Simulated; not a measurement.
# AgBr6, PBEsol: a self-consistent calculation at fixed positions

Program: an electronic-structure code (development build), plane waves with its own PAW datasets. The system is an isolated atom, molecule or cluster in a periodic box.

## Input

Lengths are in Å, energies in eV and positions fractional. Keys for the starting density, mixing and convergence are left out.

```yaml
crystal:
  lattice:
    - [13.930186, 0.0, 0.0]
    - [0.0, 13.930186, 0.0]
    - [0.0, 0.0, 13.930186]
  atoms:
    - { symbol: Ag, position: [0.5, 0.5, 0.5], spin: 1.0 }
    - { symbol: Br, position: [0.679954337, 0.5, 0.5] }
    - { symbol: Br, position: [0.5, 0.679954337, 0.5] }
    - { symbol: Br, position: [0.320045663, 0.5, 0.5] }
    - { symbol: Br, position: [0.5, 0.320045663, 0.5] }
    - { symbol: Br, position: [0.5, 0.5, 0.679954337] }
    - { symbol: Br, position: [0.5, 0.5, 0.320045663] }
kpoints:
  mp_grid: { grid: [1, 1, 1], shift: [0.0, 0.0, 0.0] }
magnetization:
  spin_polarized: true
scf:
  occupations: { method: gaussian, width: 0.0266 }
hamiltonian:
  pseudopotentials: { kind: paw }
  xc: pbesol
basis:
  ecutwfc: 420
```

## Result

- Free energy: -23938.3044 eV per cell, -3419.7578 eV per atom (its zero depends on the PAW datasets)
- Energy extrapolated to zero smearing: -23938.2942 eV per cell
- Valence electrons: 61
- k-points at the start of the run: 1
- Spin: collinear
- Total spin moment of the cell: about 1.0 μB

Electrons near each atom are the smooth valence density's integral over a sphere (radii in Å: Ag 1.40, Br 1.40). The spheres may overlap, only waves up to 11 Å⁻¹ are summed, and the values aren't ionic charges. The spin moments are the program's own, from other spheres that don't overlap.

| Atom | Electrons | Spin moment, μB |
|---|---|---|
| Ag 1 | 18.19 | -0.01 |
| Br 2 | 5.89 | 0.11 |
| Br 3 | 5.89 | 0.11 |
| Br 4 | 5.89 | 0.11 |
| Br 5 | 5.89 | 0.11 |
| Br 6 | 5.89 | 0.11 |
| Br 7 | 5.89 | 0.11 |

Long-wave Fourier components of the smooth valence density, as its integral over the cell times exp(-iG·r), in electrons:

| h k l | d, Å | Re | Im |
|---|---|---|---|
| 0 0 1 | 13.930 | -51.1 | 0.00 |
| 0 1 0 | 13.930 | -51.1 | 0.00 |
| 1 0 0 | 13.930 | -51.1 | 0.00 |
| 0 1 1 | 9.850 | 41.9 | 0.00 |
| 0 1 -1 | 9.850 | 41.9 | 0.00 |
| 1 0 1 | 9.850 | 41.9 | 0.00 |
| 1 0 -1 | 9.850 | 41.9 | 0.00 |
| 1 1 0 | 9.850 | 41.9 | 0.00 |
| 1 -1 0 | 9.850 | 41.9 | 0.00 |
| 1 1 1 | 8.043 | -33.5 | 0.00 |
| 1 1 -1 | 8.043 | -33.5 | 0.00 |
| 1 -1 1 | 8.043 | -33.5 | 0.00 |
| 1 -1 -1 | 8.043 | -33.5 | 0.00 |
| 0 0 2 | 6.965 | 33.2 | 0.00 |

This state isn't known to be the ground state.
